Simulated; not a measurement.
# In6U2, r2SCAN: a self-consistent calculation at fixed positions

Program: an electronic-structure code (development build), plane waves with its own PAW datasets. The cell matches entry 1538102 of the Crystallography Open Database, at 1.007 times its volume per atom.

## Input

Lengths are in Å, energies in eV and positions fractional. Keys for the starting density, mixing and convergence are left out.

```yaml
crystal:
  lattice:
    - [9.21162028, 0.0, 0.0]
    - [0.0, 4.60581014, 0.0]
    - [0.0, 0.0, 4.60581014]
  atoms:
    - { symbol: In, position: [0.0, 0.5, 0.5] }
    - { symbol: In, position: [0.5, 0.5, 0.5] }
    - { symbol: In, position: [0.25, 0.0, 0.5] }
    - { symbol: In, position: [0.75, 0.0, 0.5] }
    - { symbol: In, position: [0.25, 0.5, 0.0] }
    - { symbol: In, position: [0.75, 0.5, 0.0] }
    - { symbol: U, position: [0.0, 0.0, 0.0], spin: 2.0 }
    - { symbol: U, position: [0.5, 0.0, 0.0], spin: -2.0 }
kpoints:
  mp_grid: { grid: [2, 4, 4], shift: [0.5, 0.5, 0.5] }
magnetization:
  spin_polarized: true
scf:
  occupations: { method: fermi_dirac }
hamiltonian:
  pseudopotentials: { kind: paw }
  xc: r2scan
basis:
  ecutwfc: 500
```

## Result

- Free energy: -61871.4114 eV per cell, -7733.9264 eV per atom (its zero depends on the PAW datasets)
- Energy extrapolated to zero smearing: -61871.3463 eV per cell
- Valence electrons: 106
- k-points at the start of the run: 3
- Spin: collinear
- Total spin moment of the cell: about 0.0 μB

Electrons near each atom are the smooth valence density's integral over a sphere (radii in Å: In 1.40, U 1.40). The spheres may overlap, only waves up to 11 Å⁻¹ are summed, and the values aren't ionic charges. The spin moments are the program's own, from other spheres that don't overlap.

| Atom | Electrons | Spin moment, μB |
|---|---|---|
| In 1 | 11.53 | 0.02 |
| In 2 | 11.53 | -0.02 |
| In 3 | 11.53 | 0.00 |
| In 4 | 11.53 | 0.00 |
| In 5 | 11.53 | 0.00 |
| In 6 | 11.53 | 0.00 |
| U 7 | 10.91 | 2.56 |
| U 8 | 10.91 | -2.56 |

Long-wave Fourier components of the smooth valence density, as the integral over the cell of the density times exp(-iG·r), in electrons:

| h k l | d, Å | Re | Im |
|---|---|---|---|
| 0 0 1 | 4.606 | -1.77 | 0.00 |
| 0 1 0 | 4.606 | -1.77 | 0.00 |
| 2 0 0 | 4.606 | -1.77 | 0.00 |
| 0 1 1 | 3.257 | -3.98 | 0.00 |
| 0 1 -1 | 3.257 | -3.98 | 0.00 |
| 2 0 1 | 3.257 | -3.99 | 0.00 |
| 2 0 -1 | 3.257 | -3.99 | 0.00 |
| 2 1 0 | 3.257 | -3.99 | 0.00 |
| 2 -1 0 | 3.257 | -3.99 | 0.00 |
| 2 1 1 | 2.659 | 49.1 | 0.00 |
| 2 1 -1 | 2.659 | 49.1 | 0.00 |
| 2 -1 1 | 2.659 | 49.1 | 0.00 |
| 2 -1 -1 | 2.659 | 49.1 | 0.00 |
| 0 0 2 | 2.303 | 40.6 | 0.00 |

This state isn't known to be the ground state. An open f shell has many self-consistent states, and a run often ends in a higher one.
